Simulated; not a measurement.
# TmGe, PBE: a self-consistent calculation at fixed positions

Program: an electronic-structure code (development build), plane waves with its own PAW datasets. The cell is a known structure type with other elements put in, then strained and with its atoms displaced. It was generated, and needn't be a real material.

## Input

Lengths are in Å, energies in eV and positions fractional. Keys for the starting density, mixing and convergence are left out.

```yaml
crystal:
  lattice:
    - [-0.019851, 2.882232, 2.761149]
    - [2.877206, 0.03071, 2.710588]
    - [2.892889, 2.847355, 0.015026]
  atoms:
    - { symbol: Tm, position: [0.071174, 0.027464, 0.936505] }
    - { symbol: Ge, position: [0.591277, 0.455954, 0.566482] }
kpoints:
  mp_grid: { grid: [6, 6, 6], shift: [0.5, 0.0, 0.5] }
magnetization:
  spin_polarized: true
scf:
  occupations: { method: fermi_dirac }
hamiltonian:
  pseudopotentials: { kind: paw }
  xc: pbe
basis:
  ecutwfc: 420
```

## Result

- Free energy: -17206.5815 eV per cell, -8603.2908 eV per atom (its zero depends on the PAW datasets)
- Energy extrapolated to zero smearing: -17206.4650 eV per cell
- Valence electrons: 37
- k-points at the start of the run: 108
- Spin: collinear
- Total spin moment of the cell: about 1.4 μB

Electrons near each atom are the smooth valence density's integral over a sphere (radii in Å: Tm 1.40, Ge 1.40). The spheres may overlap, only waves up to 11 Å⁻¹ are summed, and the values aren't ionic charges. The spin moments are the program's own, from other spheres that don't overlap.

| Atom | Electrons | Spin moment, μB |
|---|---|---|
| Tm 1 | 21.01 | 1.43 |
| Ge 2 | 13.13 | -0.01 |

Long-wave Fourier components of the smooth valence density, as the integral over the cell of the density times exp(-iG·r), in electrons:

| h k l | d, Å | Re | Im |
|---|---|---|---|
| 1 0 0 | 3.300 | 6.35 | -1.60 |
| 1 1 1 | 3.269 | 8.40 | 3.08 |
| 0 0 1 | 3.244 | 5.85 | 10.5 |
| 0 1 0 | 3.220 | 6.39 | -5.60 |
| 0 1 1 | 2.895 | 24.4 | 2.10 |
| 1 0 1 | 2.849 | 20.3 | -8.63 |
| 1 1 0 | 2.728 | 20.7 | -11.2 |
| 1 -1 0 | 2.032 | 16.2 | -8.71 |
| 1 1 2 | 2.029 | 14.7 | -4.58 |
| 1 0 -1 | 1.998 | 14.8 | -9.78 |
| 2 1 1 | 1.994 | 11.1 | -14.1 |
| 1 2 1 | 1.973 | 17.1 | -7.42 |
| 0 1 -1 | 1.947 | 14.9 | -1.55 |
| 1 -1 -1 | 1.744 | 1.97 | -3.51 |

This state isn't known to be the ground state. An open f shell has many self-consistent states, and a run often ends in a higher one.
